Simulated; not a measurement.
# Be2O2, ωPBEh: a self-consistent calculation at fixed positions

Program: an electronic-structure code (development build), plane waves with its own PAW datasets. The cell is strained, with displaced atoms. It was generated, and needn't be a real material.

## Input

Lengths are in Å, energies in eV and positions fractional. Keys for the starting density, mixing and convergence are left out.

```yaml
crystal:
  lattice:
    - [2.675738, -0.005193, 0.012848]
    - [-1.342366, 2.352934, -0.008715]
    - [0.020843, -0.004293, 4.34637]
  atoms:
    - { symbol: Be, position: [0.320467, 0.717749, 0.00068] }
    - { symbol: Be, position: [0.687368, 0.320154, 0.52077] }
    - { symbol: O, position: [0.261305, 0.613163, 0.380575] }
    - { symbol: O, position: [0.655416, 0.308372, 0.866045] }
kpoints:
  mp_grid: { grid: [5, 5, 3], shift: [0, 0, 0] }
magnetization:
  spin_polarized: false
scf:
  occupations: { method: fermi_dirac }
hamiltonian:
  pseudopotentials: { kind: paw }
  xc: wpbeh
basis:
  ecutwfc: 420
```

## Result

The hybrid ran on the mesh above. Its free energy and density were then corrected to a 8×8×4 mesh, by adding the change that a PBE run showed between the two meshes.

- Free energy: -1326.7210 eV per cell, -331.6802 eV per atom (its zero depends on the PAW datasets)
- Valence electrons: 16
- k-points at the start of the run: 38
- Spin: not polarised

Electrons near each atom are the smooth valence density's integral over a sphere (radii in Å: Be 1.31, O 0.95). The spheres may overlap, only waves up to 11 Å⁻¹ are summed, and the values aren't ionic charges.

| Atom | Electrons |
|---|---|
| Be 1 | 4.38 |
| Be 2 | 5.10 |
| O 3 | 5.97 |
| O 4 | 6.02 |

Long-wave Fourier components of the smooth valence density, as the integral over the cell of the density times exp(-iG·r), in electrons:

| h k l | d, Å | Re | Im |
|---|---|---|---|
| 0 0 1 | 4.346 | -0.38 | 0.45 |
| 0 1 0 | 2.350 | -4.39 | -1.10 |
| 1 -1 0 | 2.329 | -4.79 | -0.12 |
| 1 0 0 | 2.321 | -2.52 | -0.61 |
| 0 0 2 | 2.173 | 0.17 | 6.88 |
| 0 1 -1 | 2.069 | -2.66 | -4.17 |
| 0 1 1 | 2.066 | 4.83 | -2.53 |
| 1 -1 1 | 2.061 | 3.94 | -3.59 |
| 1 0 1 | 2.054 | -5.29 | 2.68 |
| 1 -1 -1 | 2.045 | -3.57 | -3.37 |
| 1 0 -1 | 2.041 | 3.11 | 5.10 |
| 0 1 -2 | 1.597 | -0.61 | 2.61 |
| 1 -1 2 | 1.596 | 0.07 | -2.12 |
| 0 1 2 | 1.594 | 0.56 | -1.96 |

This state isn't known to be the ground state.
